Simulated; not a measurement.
# LaI2, r2SCAN with spin-orbit coupling: a self-consistent calculation at fixed positions

Program: an electronic-structure code (development build), plane waves with its own PAW datasets. The cell matches entry 1529708 of the Crystallography Open Database, at 1.026 times its volume per atom.

## Input

Lengths are in Å, energies in eV and positions fractional. Keys for the starting density, mixing and convergence are left out.

```yaml
crystal:
  lattice:
    - [0.0, 3.956061, 0.0]
    - [3.956061, 0.0, 0.0]
    - [1.97803, 1.97803, -7.045662]
  atoms:
    - { symbol: La, position: [0.0, 0.0, 0.0] }
    - { symbol: I, position: [0.365, 0.365, 0.27] }
    - { symbol: I, position: [0.635, 0.635, 0.73] }
kpoints:
  mp_grid: { grid: [5, 5, 3], shift: [0.5, 0.5, 0.0] }
magnetization:
  noncollinear: true
  spin_orbit: true
scf:
  occupations: { method: gaussian, width: 0.2247 }
hamiltonian:
  pseudopotentials: { kind: paw_fr }
  xc: r2scan
basis:
  ecutwfc: 500
```

## Result

- Free energy: -21287.6011 eV per cell, -7095.8670 eV per atom (its zero depends on the PAW datasets)
- Energy extrapolated to zero smearing: -21287.5788 eV per cell
- Valence electrons: 45
- k-points at the start of the run: 24
- Spin: spinor wavefunctions, with every site's spin moment under 0.01 μB

Electrons near each atom are the smooth valence density's integral over a sphere (radii in Å: La 1.40, I 1.40). The spheres may overlap, only waves up to 11 Å⁻¹ are summed, and the values aren't ionic charges.

| Atom | Electrons |
|---|---|
| La 1 | 8.17 |
| I 2 | 15.15 |
| I 3 | 15.15 |

Long-wave Fourier components of the smooth valence density, as its integral over the cell times exp(-iG·r), in electrons:

| h k l | d, Å | Re | Im |
|---|---|---|---|
| 0 0 1 | 7.046 | 4.97 | 0.00 |
| 0 1 0 | 3.809 | -10.5 | 0.00 |
| 0 1 1 | 3.809 | -10.5 | 0.00 |
| 1 0 0 | 3.809 | -10.5 | 0.00 |
| 1 0 1 | 3.809 | -10.5 | 0.00 |
| 0 0 2 | 3.523 | -17.0 | 0.00 |
| 0 1 2 | 3.026 | 20.9 | 0.00 |
| 1 0 2 | 3.026 | 20.9 | 0.00 |
| 0 1 -1 | 3.026 | 20.9 | 0.00 |
| 1 0 -1 | 3.026 | 20.9 | 0.00 |
| 1 1 1 | 2.797 | 22.3 | 0.00 |
| 1 -1 0 | 2.797 | 22.3 | 0.00 |
| 1 1 2 | 2.600 | 0.74 | 0.00 |
| 1 1 0 | 2.600 | 0.74 | 0.00 |

This state isn't known to be the ground state.
